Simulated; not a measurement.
# Ge2Pr, r2SCAN: a self-consistent calculation at fixed positions

Program: an electronic-structure code (development build), plane waves with its own PAW datasets. The cell is a crystal's, with a point defect. It was generated, and needn't be a real material.

## Input

Lengths are in Å, energies in eV and positions fractional. Keys for the starting density, mixing and convergence are left out.

```yaml
crystal:
  lattice:
    - [4.595467, 0.009112, 0.140988]
    - [2.286433, -5.616334, 0.237088]
    - [-0.128067, 0.122011, -4.230599]
  atoms:
    - { symbol: Ge, position: [0.096406, 0.868302, 0.758171] }
    - { symbol: Ge, position: [0.901448, 0.171617, 0.319236] }
    - { symbol: Pr, position: [0.359077, 0.271858, 0.779192] }
kpoints:
  mp_grid: { grid: [4, 3, 4], shift: [0.5, 0.5, 0.5] }
magnetization:
  spin_polarized: false
scf:
  occupations: { method: gaussian, width: 0.0814 }
  lower_state_search: standard
hamiltonian:
  pseudopotentials: { kind: paw }
  xc: r2scan
basis:
  ecutwfc: 500
```

## Result

- Free energy: -15553.2078 eV per cell, -5184.4026 eV per atom (its zero depends on the PAW datasets)
- Energy extrapolated to zero smearing: -15553.1796 eV per cell
- Valence electrons: 41
- k-points at the start of the run: 24
- Spin: not polarised

Electrons near each atom are the smooth valence density's integral over a sphere (radii in Å: Ge 1.40, Pr 1.40). The spheres may overlap, only waves up to 11 Å⁻¹ are summed, and the values aren't ionic charges.

| Atom | Electrons |
|---|---|
| Ge 1 | 12.72 |
| Ge 2 | 12.90 |
| Pr 3 | 10.31 |

Long-wave Fourier components of the smooth valence density, as the integral over the cell of the density times exp(-iG·r), in electrons:

| h k l | d, Å | Re | Im |
|---|---|---|---|
| 0 1 0 | 5.614 | 13.0 | -11.4 |
| 1 0 0 | 4.258 | 13.5 | -6.05 |
| 1 1 0 | 4.238 | 15.7 | 3.27 |
| 0 0 1 | 4.219 | -2.84 | 8.87 |
| 0 1 -1 | 3.472 | 7.77 | 1.42 |
| 0 1 1 | 3.282 | -11.3 | 4.81 |
| 1 1 -1 | 3.115 | 6.46 | 5.10 |
| 1 0 -1 | 3.050 | -18.7 | -0.78 |
| 1 0 1 | 2.947 | 11.2 | -5.94 |
| 1 -1 0 | 2.910 | 4.67 | -2.77 |
| 1 2 0 | 2.891 | 9.31 | 1.72 |
| 1 1 1 | 2.879 | -13.4 | 0.65 |
| 0 2 0 | 2.807 | -11.1 | 2.63 |
| 1 2 -1 | 2.484 | 18.2 | -2.92 |

This state isn't known to be the ground state. Spin polarisation was switched off, and a magnetic state may lie much lower.
